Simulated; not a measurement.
# SnB2O6V, r2SCAN +U: a self-consistent calculation at fixed positions

Program: an electronic-structure code (development build), plane waves with its own PAW datasets. The cell is a known structure type with other elements put in, at an estimated volume. It was generated, and needn't be a real material.

## Input

Lengths are in Å, energies in eV and positions fractional. Keys for the starting density, mixing and convergence are left out.

```yaml
crystal:
  lattice:
    - [2.309407, 4.000008, 0.0]
    - [-2.309407, 4.000008, 0.0]
    - [-2.309407, 1.333333, 4.883431]
  atoms:
    - { symbol: Sn, position: [0.5, 0.0, 0.5] }
    - { symbol: B, position: [0.27, 0.46, 0.81] }
    - { symbol: B, position: [0.73, 0.54, 0.19] }
    - { symbol: O, position: [0.524, 0.243, 0.735] }
    - { symbol: O, position: [0.233, 0.789, 0.735] }
    - { symbol: O, position: [0.978, 0.498, 0.735] }
    - { symbol: O, position: [0.476, 0.757, 0.265] }
    - { symbol: O, position: [0.767, 0.211, 0.265] }
    - { symbol: O, position: [0.022, 0.502, 0.265] }
    - { symbol: V, position: [0.0, 0.0, 0.0], spin: 2.0 }
kpoints:
  mp_grid: { grid: [5, 5, 4], shift: [0.0, 0.5, 0.5] }
magnetization:
  spin_polarized: true
scf:
  occupations: { method: cold, width: 0.151 }
hamiltonian:
  pseudopotentials: { kind: paw }
  xc: r2scan
  hubbard:
    projectors: all-electron-ortho-atomic
    sites:
      - { species: V, l: d, u_eff: 3.46 }
      - { species: O, l: p, u_eff: 1.93 }
    v: [{ species: [V, O], l: [d, p], v: 0.88, r_cut: 2.525 }]
basis:
  ecutwfc: 500
```

## Result

- Free energy: -12679.1604 eV per cell, -1267.9160 eV per atom (its zero depends on the PAW datasets)
- Energy extrapolated to zero smearing: -12679.1604 eV per cell
- Valence electrons: 69
- k-points at the start of the run: 50
- Spin: collinear
- Total spin moment of the cell: about 3.0 μB

Electrons near each atom are the smooth valence density's integral over a sphere (radii in Å: Sn 1.40, B 1.15, O 0.95, V 1.40). The spheres may overlap, only waves up to 11 Å⁻¹ are summed, and the values aren't ionic charges. The spin moments are the program's own, from other spheres that don't overlap.

| Atom | Electrons | Spin moment, μB |
|---|---|---|
| Sn 1 | 12.48 | 0.01 |
| B 2 | 6.18 | 0.00 |
| B 3 | 6.18 | 0.00 |
| O 4 | 6.05 | 0.01 |
| O 5 | 6.05 | 0.01 |
| O 6 | 6.05 | 0.01 |
| O 7 | 6.05 | 0.01 |
| O 8 | 6.05 | 0.01 |
| O 9 | 6.05 | 0.01 |
| V 10 | 12.44 | 2.25 |

Long-wave Fourier components of the smooth valence density, as its integral over the cell times exp(-iG·r), in electrons:

| h k l | d, Å | Re | Im |
|---|---|---|---|
| 0 0 1 | 4.883 | -1.81 | 0.00 |
| 1 0 0 | 3.859 | 0.97 | 0.00 |
| 1 1 0 | 3.859 | 0.97 | 0.00 |
| 0 1 1 | 3.859 | 0.97 | 0.00 |
| 1 1 1 | 3.511 | 8.40 | 0.00 |
| 0 1 0 | 3.511 | 8.40 | 0.00 |
| 1 0 -1 | 3.511 | 8.40 | 0.00 |
| 0 1 2 | 2.701 | 22.8 | 0.00 |
| 1 0 1 | 2.701 | 22.8 | 0.00 |
| 1 1 -1 | 2.701 | 22.8 | 0.00 |
| 0 0 2 | 2.442 | -10.5 | 0.00 |
| 0 1 -1 | 2.364 | -0.05 | 0.00 |
| 1 0 -2 | 2.364 | -0.05 | 0.00 |
| 1 1 2 | 2.364 | -0.05 | 0.00 |

This state isn't known to be the ground state.
